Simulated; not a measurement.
# Sc2B2O8, r2SCAN: a self-consistent calculation at fixed positions

Program: an electronic-structure code (development build), plane waves with its own PAW datasets. The cell is disordered. It was generated, and needn't be a real material.

## Input

Lengths are in Å, energies in eV and positions fractional. Keys for the starting density, mixing and convergence are left out.

```yaml
crystal:
  lattice:
    - [5.691965, 1.137782, 0.795909]
    - [0.124057, 4.40636, -0.122366]
    - [0.212602, 0.033738, 4.816821]
  atoms:
    - { symbol: Sc, position: [0.969782, 0.495026, 0.370797] }
    - { symbol: Sc, position: [0.779207, 0.955847, 0.920933] }
    - { symbol: B, position: [0.234191, 0.668745, 0.707226] }
    - { symbol: B, position: [0.473792, 0.510465, 0.997458] }
    - { symbol: O, position: [0.78849, 0.04741, 0.421412] }
    - { symbol: O, position: [0.582687, 0.357311, 0.3263] }
    - { symbol: O, position: [0.375617, 0.181172, 0.201947] }
    - { symbol: O, position: [0.470227, 0.257513, 0.677805] }
    - { symbol: O, position: [0.362762, 0.929934, 0.919662] }
    - { symbol: O, position: [0.156651, 0.277527, 0.882071] }
    - { symbol: O, position: [0.107539, 0.950887, 0.180401] }
    - { symbol: O, position: [0.229954, 0.059615, 0.554098] }
kpoints:
  mp_grid: { grid: [3, 4, 4], shift: [0.0, 0.0, 0.0] }
magnetization:
  spin_polarized: false
scf:
  occupations: { method: fermi_dirac, width: 0.029 }
  lower_state_search: "off"
hamiltonian:
  pseudopotentials: { kind: paw }
  xc: r2scan
basis:
  ecutwfc: 500
```

## Result

- Free energy: -9113.4699 eV per cell, -759.4558 eV per atom (its zero depends on the PAW datasets)
- Energy extrapolated to zero smearing: -9113.4626 eV per cell
- Valence electrons: 76
- k-points at the start of the run: 26
- Spin: not polarised

Electrons near each atom are the smooth valence density's integral over a sphere (radii in Å: Sc 1.40, B 1.15, O 0.95). The spheres may overlap, only waves up to 11 Å⁻¹ are summed, and the values aren't ionic charges.

| Atom | Electrons |
|---|---|
| Sc 1 | 9.31 |
| Sc 2 | 9.30 |
| B 3 | 2.38 |
| B 4 | 2.48 |
| O 5 | 5.56 |
| O 6 | 5.52 |
| O 7 | 5.52 |
| O 8 | 5.51 |
| O 9 | 5.58 |
| O 10 | 5.51 |
| O 11 | 5.49 |
| O 12 | 5.46 |

Long-wave Fourier components of the smooth valence density, as its integral over the cell times exp(-iG·r), in electrons:

| h k l | d, Å | Re | Im |
|---|---|---|---|
| 1 0 0 | 5.616 | 0.25 | -6.54 |
| 0 0 1 | 4.734 | 0.90 | -4.49 |
| 0 1 0 | 4.296 | 14.0 | -14.7 |
| 1 0 1 | 4.012 | 1.14 | -8.62 |
| 1 1 0 | 3.856 | -5.39 | 6.42 |
| 1 0 -1 | 3.324 | -6.96 | 1.62 |
| 0 1 -1 | 3.283 | 9.75 | 1.08 |
| 1 1 1 | 3.106 | -2.19 | -4.39 |
| 1 -1 0 | 3.093 | 3.28 | -9.06 |
| 0 1 1 | 3.089 | 5.70 | 9.61 |
| 1 1 -1 | 2.886 | -0.65 | 2.70 |
| 2 0 0 | 2.808 | -2.70 | 3.20 |
| 1 -1 1 | 2.785 | -2.80 | 9.05 |
| 2 0 1 | 2.644 | -5.53 | -6.11 |

This state isn't known to be the ground state.
